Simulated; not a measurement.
# F12K2Nb2, PBE: a self-consistent calculation at fixed positions

Program: an electronic-structure code (development build), plane waves with its own PAW datasets. The cell is strained, with displaced atoms. It was generated, and needn't be a real material.

## Input

Lengths are in Å, energies in eV and positions fractional. Keys for the starting density, mixing and convergence are left out.

```yaml
crystal:
  lattice:
    - [5.295313, 0.019755, -0.109994]
    - [0.019755, 4.763291, 0.12875]
    - [-0.213405, 0.249794, 10.100626]
  atoms:
    - { symbol: F, position: [0.28889, 0.128132, 0.112058] }
    - { symbol: F, position: [0.12078, 0.726594, 0.882714] }
    - { symbol: F, position: [0.721826, 0.875728, 0.109198] }
    - { symbol: F, position: [0.86614, 0.282692, 0.884213] }
    - { symbol: F, position: [0.722192, 0.126897, 0.609245] }
    - { symbol: F, position: [0.866219, 0.724959, 0.389612] }
    - { symbol: F, position: [0.284482, 0.869893, 0.613913] }
    - { symbol: F, position: [0.125602, 0.27639, 0.388939] }
    - { symbol: F, position: [0.291106, 0.718346, 0.249257] }
    - { symbol: F, position: [0.706776, 0.705054, 0.751903] }
    - { symbol: F, position: [0.708615, 0.291329, 0.251617] }
    - { symbol: F, position: [0.283945, 0.288979, 0.751832] }
    - { symbol: K, position: [0.494783, 0.503769, 0.999007] }
    - { symbol: K, position: [0.494912, 0.495033, 0.503178] }
    - { symbol: Nb, position: [0.992876, 0.993282, 0.245725] }
    - { symbol: Nb, position: [0.999437, 0.002037, 0.755228] }
kpoints:
  mp_grid: { grid: [4, 4, 2], shift: [0.5, 0.0, 0.0] }
magnetization:
  spin_polarized: false
scf:
  occupations: { method: fermi_dirac }
  lower_state_search: "off"
hamiltonian:
  pseudopotentials: { kind: paw }
  xc: pbe
basis:
  ecutwfc: 420
```

## Result

- Free energy: -21892.1705 eV per cell, -1368.2607 eV per atom (its zero depends on the PAW datasets)
- Energy extrapolated to zero smearing: -21892.1705 eV per cell
- Valence electrons: 128
- k-points at the start of the run: 16
- Spin: not polarised

Electrons near each atom are the smooth valence density's integral over a sphere (radii in Å: F 0.96, K 1.40, Nb 1.40). The spheres may overlap, only waves up to 11 Å⁻¹ are summed, and the values aren't ionic charges.

| Atom | Electrons |
|---|---|
| F 1 | 6.64 |
| F 2 | 6.71 |
| F 3 | 6.66 |
| F 4 | 6.65 |
| F 5 | 6.66 |
| F 6 | 6.64 |
| F 7 | 6.62 |
| F 8 | 6.63 |
| F 9 | 6.66 |
| F 10 | 6.65 |
| F 11 | 6.65 |
| F 12 | 6.66 |
| K 13 | 7.89 |
| K 14 | 7.90 |
| Nb 15 | 11.07 |
| Nb 16 | 11.25 |

Long-wave Fourier components of the smooth valence density, as its integral over the cell times exp(-iG·r), in electrons:

| h k l | d, Å | Re | Im |
|---|---|---|---|
| 0 0 1 | 10.084 | 0.47 | 0.67 |
| 1 0 0 | 5.292 | 11.3 | 0.62 |
| 0 0 2 | 5.042 | -22.7 | 0.34 |
| 1 0 -1 | 4.769 | -0.18 | -0.42 |
| 0 1 0 | 4.758 | 12.1 | 0.22 |
| 1 0 1 | 4.606 | 0.62 | 0.51 |
| 0 1 1 | 4.392 | 0.72 | -0.40 |
| 0 1 -1 | 4.220 | 0.34 | 1.16 |
| 1 0 -2 | 3.730 | -19.4 | -21.4 |
| 1 0 2 | 3.576 | -20.1 | 21.2 |
| 1 1 0 | 3.555 | 22.1 | 0.35 |
| 0 1 2 | 3.554 | -18.4 | -20.5 |
| 1 -1 0 | 3.522 | 21.9 | -0.02 |
| 1 -1 -1 | 3.396 | 0.72 | -1.35 |

This state isn't known to be the ground state.
